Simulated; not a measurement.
# Au8Cl16, r2SCAN: a self-consistent calculation at fixed positions

Program: an electronic-structure code (development build), plane waves with its own PAW datasets. The cell is a crystal's, with a point defect. It was generated, and needn't be a real material.

## Input

Lengths are in Å, energies in eV and positions fractional. Keys for the starting density, mixing and convergence are left out.

```yaml
crystal:
  lattice:
    - [7.262041, -0.007789, 0.033438]
    - [-3.608394, 4.103145, 5.871062]
    - [3.667138, -8.265893, 5.949701]
  atoms:
    - { symbol: Au, position: [0.970039, 0.00495, 0.024105] }
    - { symbol: Au, position: [0.052171, 0.520757, 0.483872] }
    - { symbol: Au, position: [0.98543, 0.761205, 0.249398] }
    - { symbol: Au, position: [0.011374, 0.2649, 0.753825] }
    - { symbol: Cl, position: [0.521328, 0.033793, 0.007612] }
    - { symbol: Au, position: [0.528352, 0.512702, 0.502052] }
    - { symbol: Au, position: [0.514823, 0.772217, 0.261927] }
    - { symbol: Au, position: [0.527589, 0.196581, 0.727261] }
    - { symbol: Cl, position: [0.315159, 0.414179, 0.344687] }
    - { symbol: Cl, position: [0.26451, 0.908607, 0.843857] }
    - { symbol: Cl, position: [0.313038, 0.687351, 0.090796] }
    - { symbol: Au, position: [0.283328, 0.150318, 0.585288] }
    - { symbol: Cl, position: [0.789321, 0.404653, 0.318568] }
    - { symbol: Cl, position: [0.814977, 0.910412, 0.839222] }
    - { symbol: Cl, position: [0.807856, 0.706527, 0.078385] }
    - { symbol: Cl, position: [0.776134, 0.199107, 0.588468] }
    - { symbol: Cl, position: [0.193087, 0.843846, 0.391723] }
    - { symbol: Cl, position: [0.196901, 0.319584, 0.905873] }
    - { symbol: Cl, position: [0.197153, 0.074007, 0.167383] }
    - { symbol: Cl, position: [0.200527, 0.547471, 0.675892] }
    - { symbol: Cl, position: [0.652951, 0.81108, 0.418604] }
    - { symbol: Cl, position: [0.683195, 0.308479, 0.911587] }
    - { symbol: Cl, position: [0.698405, 0.08309, 0.167447] }
    - { symbol: Cl, position: [0.713897, 0.603308, 0.673098] }
kpoints:
  mp_grid: { grid: [3, 3, 2], shift: [0.5, 0.0, 0.5] }
magnetization:
  spin_polarized: false
scf:
  occupations: { method: fermi_dirac, width: 0.0938 }
  lower_state_search: "off"
hamiltonian:
  pseudopotentials: { kind: paw }
  xc: r2scan
basis:
  ecutwfc: 500
```

## Result

- Free energy: -122637.5888 eV per cell, -5109.8995 eV per atom (its zero depends on the PAW datasets)
- Energy extrapolated to zero smearing: -122637.2849 eV per cell
- Valence electrons: 264
- k-points at the start of the run: 9
- Spin: not polarised

Electrons near each atom are the smooth valence density's integral over a sphere (radii in Å: Au 1.40, Cl 1.28). The spheres may overlap, only waves up to 11 Å⁻¹ are summed, and the values aren't ionic charges.

| Atom | Electrons |
|---|---|
| Au 1 | 18.02 |
| Au 2 | 17.77 |
| Au 3 | 17.88 |
| Au 4 | 18.07 |
| Cl 5 | 6.19 |
| Au 6 | 17.88 |
| Au 7 | 18.03 |
| Au 8 | 18.44 |
| Cl 9 | 6.25 |
| Cl 10 | 6.22 |
| Cl 11 | 6.15 |
| Au 12 | 17.79 |
| Cl 13 | 6.16 |
| Cl 14 | 6.17 |
| Cl 15 | 6.40 |
| Cl 16 | 6.92 |
| Cl 17 | 6.31 |
| Cl 18 | 6.25 |
| Cl 19 | 6.29 |
| Cl 20 | 6.40 |
| Cl 21 | 6.50 |
| Cl 22 | 6.24 |
| Cl 23 | 6.34 |
| Cl 24 | 6.15 |

Long-wave Fourier components of the smooth valence density, as its integral over the cell times exp(-iG·r), in electrons:

| h k l | d, Å | Re | Im |
|---|---|---|---|
| 0 0 1 | 10.170 | -23.5 | 0.98 |
| 0 1 0 | 7.173 | 5.52 | -6.29 |
| 1 0 1 | 6.211 | 26.1 | 13.1 |
| 1 0 0 | 6.165 | 7.14 | -5.24 |
| 1 -1 0 | 6.160 | 13.2 | -2.69 |
| 1 -1 1 | 6.159 | 8.28 | 4.67 |
| 0 1 1 | 5.902 | 123 | 5.37 |
| 0 1 -1 | 5.822 | -18.8 | 4.97 |
| 0 0 2 | 5.085 | -8.99 | -11.4 |
| 1 0 2 | 4.721 | 0.30 | -3.99 |
| 1 -1 -1 | 4.679 | 2.46 | 12.7 |
| 1 -1 2 | 4.677 | 7.54 | -10.5 |
| 1 0 -1 | 4.660 | 12.1 | 15.9 |
| 0 1 2 | 4.177 | -24.8 | -16.4 |

This state isn't known to be the ground state.
